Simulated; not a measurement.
# PbPt2, HSE06: a self-consistent calculation at fixed positions

Program: an electronic-structure code (development build), plane waves with its own PAW datasets. The cell is a known structure type with other elements put in, at an estimated volume. It was generated, and needn't be a real material.

## Input

Lengths are in Å, energies in eV and positions fractional. Keys for the starting density, mixing and convergence are left out.

```yaml
crystal:
  lattice:
    - [0.0, 0.0, 4.281504]
    - [3.005255, 0.0, 0.0]
    - [1.502628, 4.504602, -2.140752]
  atoms:
    - { symbol: Pb, position: [0.0, 0.0, 0.0] }
    - { symbol: Pt, position: [0.353, 0.647, 0.706] }
    - { symbol: Pt, position: [0.647, 0.353, 0.294] }
kpoints:
  mp_grid: { grid: [3, 4, 3], shift: [0, 0, 0] }
magnetization:
  spin_polarized: false
scf:
  occupations: { method: fermi_dirac }
hamiltonian:
  pseudopotentials: { kind: paw }
  xc: hse06
basis:
  ecutwfc: 420
```

## Result

The hybrid ran on the mesh above. Its free energy and density were then corrected to a 5×6×4 mesh, by adding the change that a PBE run showed between the two meshes.

- Free energy: -36959.9271 eV per cell, -12319.9757 eV per atom (its zero depends on the PAW datasets)
- Valence electrons: 50
- k-points at the start of the run: 14
- Spin: not polarised

Electrons near each atom are the smooth valence density's integral over a sphere (radii in Å: Pb 1.40, Pt 1.40). The spheres may overlap, only waves up to 11 Å⁻¹ are summed, and the values aren't ionic charges.

| Atom | Electrons |
|---|---|
| Pb 1 | 12.08 |
| Pt 2 | 16.91 |
| Pt 3 | 16.91 |

Long-wave Fourier components of the smooth valence density, as its integral over the cell times exp(-iG·r), in electrons:

| h k l | d, Å | Re | Im |
|---|---|---|---|
| 0 0 1 | 4.505 | 2.45 | 0.00 |
| 1 0 0 | 3.867 | -6.65 | 0.00 |
| 1 0 -1 | 3.867 | -6.65 | 0.00 |
| 0 1 0 | 2.851 | -5.46 | 0.00 |
| 0 1 1 | 2.851 | -5.46 | 0.00 |
| 1 1 0 | 2.460 | 23.4 | 0.00 |
| 1 -1 -1 | 2.460 | 23.4 | 0.00 |
| 1 0 1 | 2.459 | 22.1 | 0.00 |
| 1 0 -2 | 2.459 | 22.1 | 0.00 |
| 0 0 2 | 2.252 | -8.02 | 0.00 |
| 1 1 1 | 2.159 | 0.98 | 0.00 |
| 1 1 -1 | 2.159 | 0.98 | 0.00 |
| 1 -1 -2 | 2.159 | 0.98 | 0.00 |
| 1 -1 0 | 2.159 | 0.98 | 0.00 |

This state isn't known to be the ground state.
